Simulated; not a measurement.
# O2Gd2Se, r2SCAN +U: a self-consistent calculation at fixed positions

Program: an electronic-structure code (development build), plane waves with its own PAW datasets. The cell is a known structure type with other elements put in, then strained and with its atoms displaced. It was generated, and needn't be a real material.

## Input

Lengths are in Å, energies in eV and positions fractional. Keys for the starting density, mixing and convergence are left out.

```yaml
crystal:
  lattice:
    - [3.736215, -0.003924, 0.06071]
    - [-1.871506, 3.37247, -0.088198]
    - [0.107898, -0.118704, 7.172995]
  atoms:
    - { symbol: O, position: [0.338375, 0.675824, 0.621872] }
    - { symbol: O, position: [0.679569, 0.351611, 0.381902] }
    - { symbol: Gd, position: [0.35576, 0.675637, 0.289912] }
    - { symbol: Gd, position: [0.667103, 0.323719, 0.711119] }
    - { symbol: Se, position: [0.982902, 0.010309, 0.999137] }
kpoints:
  mp_grid: { grid: [6, 5, 3], shift: [0.5, 0.0, 0.5] }
magnetization:
  spin_polarized: false
scf:
  occupations: { method: fermi_dirac }
hamiltonian:
  pseudopotentials: { kind: paw }
  xc: r2scan
  hubbard:
    projectors: all-electron-ortho-atomic
    sites: [{ species: Gd, l: f, u_eff: 3.07 }]
basis:
  ecutwfc: 500
```

## Result

- Free energy: -25299.8202 eV per cell, -5059.9640 eV per atom (its zero depends on the PAW datasets)
- Energy extrapolated to zero smearing: -25299.7007 eV per cell
- Valence electrons: 64
- k-points at the start of the run: 45
- Spin: not polarised

Electrons near each atom are the smooth valence density's integral over a sphere (radii in Å: O 0.95, Gd 1.40, Se 1.40). The spheres may overlap, only waves up to 11 Å⁻¹ are summed, and the values aren't ionic charges.

| Atom | Electrons |
|---|---|
| O 1 | 5.73 |
| O 2 | 5.73 |
| Gd 3 | 15.83 |
| Gd 4 | 15.84 |
| Se 5 | 15.15 |

Eigenvalues of the Hubbard occupation matrices (for one spin):

- Gd 3 4f: 0.01 0.01 0.01 0.62 0.99 1.00 1.00
- Gd 4 4f: 0.01 0.01 0.01 0.62 0.99 1.00 1.00

Long-wave Fourier components of the smooth valence density, as its integral over the cell times exp(-iG·r), in electrons:

| h k l | d, Å | Re | Im |
|---|---|---|---|
| 0 0 1 | 7.167 | -1.36 | 0.21 |
| 0 0 2 | 3.584 | -8.28 | 0.25 |
| 0 1 0 | 3.369 | -3.76 | -0.32 |
| 1 -1 0 | 3.268 | -4.45 | 2.65 |
| 1 0 0 | 3.265 | -5.69 | 2.41 |
| 0 1 -1 | 3.089 | 3.91 | -1.55 |
| 1 -1 1 | 3.024 | 29.1 | 0.34 |
| 0 1 1 | 3.010 | 29.7 | -0.51 |
| 1 0 1 | 2.983 | 5.66 | 1.69 |
| 1 0 -1 | 2.959 | 28.0 | -0.14 |
| 1 -1 -1 | 2.926 | 4.43 | 3.22 |
| 0 1 -2 | 2.497 | 16.9 | -0.16 |
| 1 -1 2 | 2.469 | 16.2 | 1.73 |
| 1 0 2 | 2.427 | 17.4 | 0.49 |

This state isn't known to be the ground state.
